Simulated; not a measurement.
# Ba2Au4S4, PBE: a self-consistent calculation at fixed positions

Program: an electronic-structure code (development build), plane waves with its own PAW datasets. The cell is strained, with displaced atoms. It was generated, and needn't be a real material.

## Input

Lengths are in Å, energies in eV and positions fractional. Keys for the starting density, mixing and convergence are left out.

```yaml
crystal:
  lattice:
    - [-0.0048, 6.549385, -0.016627]
    - [6.503399, -0.0048, 0.00659]
    - [3.242705, 3.28893, -6.539806]
  atoms:
    - { symbol: Ba, position: [0.366009, 0.623486, 0.751435] }
    - { symbol: Ba, position: [0.611475, 0.366397, 0.258868] }
    - { symbol: Au, position: [0.998986, 0.499241, 0.495167] }
    - { symbol: Au, position: [0.498802, 0.999223, 0.003737] }
    - { symbol: Au, position: [0.999438, 0.999643, 0.498608] }
    - { symbol: Au, position: [0.002232, 0.998827, 0.993862] }
    - { symbol: S, position: [0.128458, 0.377398, 0.238362] }
    - { symbol: S, position: [0.379645, 0.128207, 0.741142] }
    - { symbol: S, position: [0.870558, 0.61752, 0.762062] }
    - { symbol: S, position: [0.617769, 0.874843, 0.25659] }
kpoints:
  mp_grid: { grid: [3, 3, 3], shift: [0.0, 0.5, 0.0] }
magnetization:
  spin_polarized: false
scf:
  occupations: { method: fermi_dirac }
  lower_state_search: "off"
hamiltonian:
  pseudopotentials: { kind: paw }
  xc: pbe
basis:
  ecutwfc: 420
```

## Result

- Free energy: -68114.2415 eV per cell, -6811.4241 eV per atom (its zero depends on the PAW datasets)
- Energy extrapolated to zero smearing: -68114.2415 eV per cell
- Valence electrons: 120
- k-points at the start of the run: 14
- Spin: not polarised

Electrons near each atom are the smooth valence density's integral over a sphere (radii in Å: Ba 1.40, Au 1.40, S 1.32). The spheres may overlap, only waves up to 11 Å⁻¹ are summed, and the values aren't ionic charges.

| Atom | Electrons |
|---|---|
| Ba 1 | 7.32 |
| Ba 2 | 7.33 |
| Au 3 | 17.86 |
| Au 4 | 17.88 |
| Au 5 | 17.86 |
| Au 6 | 17.87 |
| S 7 | 5.46 |
| S 8 | 5.45 |
| S 9 | 5.41 |
| S 10 | 5.46 |

Long-wave Fourier components of the smooth valence density, as its integral over the cell times exp(-iG·r), in electrons:

| h k l | d, Å | Re | Im |
|---|---|---|---|
| 0 0 1 | 6.535 | -0.09 | -0.40 |
| 1 0 1 | 5.867 | -22.6 | 0.35 |
| 1 0 0 | 5.843 | 22.6 | -0.95 |
| 0 1 0 | 5.827 | 23.1 | -0.33 |
| 0 1 1 | 5.818 | 22.5 | 0.73 |
| 1 -1 0 | 4.618 | -0.39 | -0.39 |
| 1 1 1 | 4.611 | -0.01 | 1.07 |
| 1 -1 1 | 3.780 | 4.67 | 0.84 |
| 1 1 2 | 3.772 | 4.65 | 0.62 |
| 1 1 0 | 3.764 | -4.71 | 0.53 |
| 1 -1 -1 | 3.763 | -4.68 | -0.79 |
| 1 0 2 | 3.636 | 32.3 | 2.72 |
| 0 1 -1 | 3.623 | 32.7 | 0.31 |
| 1 0 -1 | 3.619 | -32.1 | -1.36 |

This state isn't known to be the ground state.
